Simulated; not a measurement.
# Hg3Y, PBE: a self-consistent calculation at fixed positions

Program: an electronic-structure code (development build), plane waves with its own PAW datasets. The cell is a known structure type with other elements put in, then strained and with its atoms displaced. It was generated, and needn't be a real material.

## Input

Lengths are in Å, energies in eV and positions fractional. Keys for the starting density, mixing and convergence are left out.

```yaml
crystal:
  lattice:
    - [4.76707, -0.057802, -0.0745]
    - [-0.057802, 4.681301, -0.083285]
    - [-0.0745, -0.083285, 4.677124]
  atoms:
    - { symbol: Hg, position: [0.981001, 0.465403, 0.531256] }
    - { symbol: Hg, position: [0.49836, 0.984946, 0.499761] }
    - { symbol: Hg, position: [0.515391, 0.622734, 0.904319] }
    - { symbol: "Y", position: [0.996997, 0.051001, 0.063594] }
kpoints:
  mp_grid: { grid: [4, 4, 4], shift: [0.0, 0.0, 0.5] }
magnetization:
  spin_polarized: false
scf:
  occupations: { method: fermi_dirac }
  lower_state_search: "off"
hamiltonian:
  pseudopotentials: { kind: paw }
  xc: pbe
basis:
  ecutwfc: 420
```

## Result

- Free energy: -45289.6156 eV per cell, -11322.4039 eV per atom (its zero depends on the PAW datasets)
- Energy extrapolated to zero smearing: -45289.5639 eV per cell
- Valence electrons: 71
- k-points at the start of the run: 32
- Spin: not polarised

Electrons near each atom are the smooth valence density's integral over a sphere (radii in Å: Hg 1.40, Y 1.40). The spheres may overlap, only waves up to 11 Å⁻¹ are summed, and the values aren't ionic charges.

| Atom | Electrons |
|---|---|
| Hg 1 | 18.61 |
| Hg 2 | 18.65 |
| Hg 3 | 18.66 |
| Y 4 | 8.76 |

Long-wave Fourier components of the smooth valence density, as its integral over the cell times exp(-iG·r), in electrons:

| h k l | d, Å | Re | Im |
|---|---|---|---|
| 1 0 0 | 4.764 | -8.68 | 3.51 |
| 0 1 0 | 4.678 | -4.11 | 6.93 |
| 0 0 1 | 4.673 | -11.8 | 9.27 |
| 1 0 -1 | 3.391 | -4.46 | 7.08 |
| 1 -1 0 | 3.381 | -11.1 | 13.0 |
| 0 1 -1 | 3.368 | 2.04 | 18.1 |
| 1 1 0 | 3.296 | -11.9 | -17.8 |
| 1 0 1 | 3.284 | -6.43 | -7.36 |
| 0 1 1 | 3.248 | -8.86 | -2.37 |
| 1 1 -1 | 2.756 | 27.2 | -3.97 |
| 1 -1 1 | 2.744 | 30.4 | 6.44 |
| 1 -1 -1 | 2.735 | 37.7 | 4.05 |
| 1 1 1 | 2.635 | 35.9 | -3.02 |
| 2 0 0 | 2.382 | 33.0 | 0.79 |

This state isn't known to be the ground state.
